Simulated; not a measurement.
# Zr4O12Ba4, PBE +U: a self-consistent calculation at fixed positions

Program: an electronic-structure code (development build), plane waves with its own PAW datasets. The cell is a crystal's, with a point defect. It was generated, and needn't be a real material.

## Input

Lengths are in Å, energies in eV and positions fractional. Keys for the starting density, mixing and convergence are left out.

```yaml
crystal:
  lattice:
    - [4.16747458, 4.16747458, 0.0]
    - [-4.16747458, 4.16747458, 0.0]
    - [0.0, 0.0, 8.33494917]
  atoms:
    - { symbol: Zr, position: [0.0, 0.0, 0.0] }
    - { symbol: Zr, position: [0.0, 0.0, 0.5] }
    - { symbol: Zr, position: [0.5, 0.5, 0.015394244] }
    - { symbol: Zr, position: [0.5, 0.5, 0.484605756] }
    - { symbol: O, position: [0.25, 0.75, 0.0] }
    - { symbol: O, position: [0.25, 0.75, 0.5] }
    - { symbol: O, position: [0.75, 0.25, 0.0] }
    - { symbol: O, position: [0.75, 0.25, 0.5] }
    - { symbol: O, position: [0.25, 0.25, 0.0] }
    - { symbol: O, position: [0.25, 0.25, 0.5] }
    - { symbol: O, position: [0.75, 0.75, 0.0] }
    - { symbol: O, position: [0.75, 0.75, 0.5] }
    - { symbol: O, position: [0.0, 0.0, 0.25] }
    - { symbol: O, position: [0.0, 0.0, 0.75] }
    - { symbol: O, position: [0.5, 0.5, 0.25] }
    - { symbol: O, position: [0.5, 0.5, 0.75] }
    - { symbol: Ba, position: [0.5, 0.0, 0.25] }
    - { symbol: Ba, position: [0.5, 0.0, 0.75] }
    - { symbol: Ba, position: [0.0, 0.5, 0.25] }
    - { symbol: Ba, position: [0.0, 0.5, 0.75] }
kpoints:
  mp_grid: { grid: [3, 3, 2], shift: [0.0, 0.0, 0.5] }
magnetization:
  spin_polarized: true
  initial_magnetization: 1.0
scf:
  occupations: { method: gaussian, width: 0.0266 }
hamiltonian:
  pseudopotentials: { kind: paw }
  xc: pbe
  hubbard:
    projectors: all-electron-ortho-atomic
    sites: [{ species: O, l: p, u_eff: 6.28 }]
basis:
  ecutwfc: 420
total_charge: 1
```

## Result

- Free energy: -47361.2882 eV per cell, -2368.0644 eV per atom (its zero depends on the PAW datasets)
- Energy extrapolated to zero smearing: -47361.2882 eV per cell
- Valence electrons: 159
- k-points at the start of the run: 9 (the crystal's symmetry wasn't imposed)
- Spin: collinear
- Total spin moment of the cell: about 1.0 μB

Electrons near each atom are the smooth valence density's integral over a sphere (radii in Å: Zr 1.40, O 0.95, Ba 1.40). The spheres may overlap, only waves up to 11 Å⁻¹ are summed, and the values aren't ionic charges. The spin moments are the program's own, from other spheres that don't overlap.

| Atom | Electrons | Spin moment, μB |
|---|---|---|
| Zr 1 | 10.32 | 0.00 |
| Zr 2 | 10.32 | 0.00 |
| Zr 3 | 10.40 | -0.01 |
| Zr 4 | 10.40 | -0.01 |
| O 5 | 5.81 | 0.02 |
| O 6 | 5.81 | 0.02 |
| O 7 | 5.81 | 0.02 |
| O 8 | 5.81 | 0.02 |
| O 9 | 5.82 | 0.00 |
| O 10 | 5.82 | 0.00 |
| O 11 | 5.82 | 0.00 |
| O 12 | 5.82 | 0.00 |
| O 13 | 5.82 | 0.00 |
| O 14 | 5.81 | 0.00 |
| O 15 | 5.91 | 0.00 |
| O 16 | 5.53 | 0.81 |
| Ba 17 | 7.35 | 0.00 |
| Ba 18 | 7.34 | 0.01 |
| Ba 19 | 7.35 | 0.00 |
| Ba 20 | 7.34 | 0.01 |

Long-wave Fourier components of the smooth valence density, as its integral over the cell times exp(-iG·r), in electrons:

| h k l | d, Å | Re | Im |
|---|---|---|---|
| 0 0 1 | 8.335 | 0.00 | -2.17 |
| 0 1 0 | 5.894 | 0.31 | 0.00 |
| 1 0 0 | 5.894 | 0.31 | 0.00 |
| 0 1 1 | 4.812 | 0.00 | 1.86 |
| 0 1 -1 | 4.812 | 0.00 | -1.86 |
| 1 0 1 | 4.812 | 0.00 | 1.86 |
| 1 0 -1 | 4.812 | 0.00 | -1.86 |
| 0 0 2 | 4.168 | 30.8 | 0.00 |
| 1 1 0 | 4.168 | 30.3 | 0.00 |
| 1 -1 0 | 4.168 | 30.5 | 0.00 |
| 1 1 1 | 3.728 | 0.00 | -1.65 |
| 1 1 -1 | 3.728 | 0.00 | 1.65 |
| 1 -1 1 | 3.728 | 0.00 | -1.52 |
| 1 -1 -1 | 3.728 | 0.00 | 1.52 |

This state isn't known to be the ground state.
